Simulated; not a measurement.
# Pd6Ta2, PBE with spin-orbit coupling: a self-consistent calculation at fixed positions

Program: an electronic-structure code (development build), plane waves with its own PAW datasets. The cell is strained, with displaced atoms. It was generated, and needn't be a real material.

## Input

Lengths are in Å, energies in eV and positions fractional. Keys for the starting density, mixing and convergence are left out.

```yaml
crystal:
  lattice:
    - [-2.005954, 5.851601, 4.076443]
    - [3.895794, -0.025196, -0.01971]
    - [1.955563, 1.896975, -4.022808]
  atoms:
    - { symbol: Pd, position: [0.376761, 0.251188, 0.875113] }
    - { symbol: Pd, position: [0.87902, 0.241358, 0.384485] }
    - { symbol: Pd, position: [0.114115, 0.752436, 0.617136] }
    - { symbol: Pd, position: [0.630529, 0.753283, 0.122588] }
    - { symbol: Ta, position: [0.996115, 0.008164, 0.004049] }
    - { symbol: Ta, position: [0.503019, 0.991227, 0.503287] }
    - { symbol: Pd, position: [0.260784, 0.500655, 0.267217] }
    - { symbol: Pd, position: [0.75188, 0.471858, 0.748597] }
kpoints:
  mp_grid: { grid: [3, 5, 4], shift: [0.5, 0.0, 0.5] }
magnetization:
  noncollinear: true
  spin_orbit: true
scf:
  occupations: { method: fermi_dirac }
hamiltonian:
  pseudopotentials: { kind: paw_fr }
  xc: pbe
basis:
  ecutwfc: 420
```

## Result

- Free energy: -61762.8194 eV per cell, -7720.3524 eV per atom (its zero depends on the PAW datasets)
- Energy extrapolated to zero smearing: -61762.7769 eV per cell
- Valence electrons: 134
- k-points at the start of the run: 30
- Spin: spinor wavefunctions, with every site's spin moment under 0.01 μB

Electrons near each atom are the smooth valence density's integral over a sphere (radii in Å: Pd 1.40, Ta 1.40). The spheres may overlap, only waves up to 11 Å⁻¹ are summed, and the values aren't ionic charges.

| Atom | Electrons |
|---|---|
| Pd 1 | 17.49 |
| Pd 2 | 17.56 |
| Pd 3 | 17.53 |
| Pd 4 | 17.54 |
| Ta 5 | 11.13 |
| Ta 6 | 11.13 |
| Pd 7 | 17.53 |
| Pd 8 | 17.59 |

Long-wave Fourier components of the smooth valence density, as the integral over the cell of the density times exp(-iG·r), in electrons:

| h k l | d, Å | Re | Im |
|---|---|---|---|
| 1 0 0 | 7.019 | 0.42 | 1.57 |
| 0 0 1 | 4.384 | -2.62 | 0.30 |
| 1 0 -1 | 4.026 | -10.9 | 0.82 |
| 1 -1 -1 | 3.520 | -10.8 | 2.35 |
| 2 0 0 | 3.510 | -8.76 | 2.30 |
| 0 1 0 | 3.493 | -9.42 | -2.20 |
| 1 0 1 | 3.472 | -13.0 | 1.96 |
| 1 -1 0 | 3.408 | 0.03 | 1.13 |
| 0 1 1 | 3.387 | 4.10 | -1.06 |
| 2 0 -1 | 2.989 | -1.13 | -1.07 |
| 2 -1 -1 | 2.951 | -3.81 | 2.60 |
| 1 1 0 | 2.906 | 2.22 | 1.01 |
| 2 -1 0 | 2.765 | -10.2 | -3.37 |
| 1 1 1 | 2.729 | -10.2 | -0.41 |

This state isn't known to be the ground state.
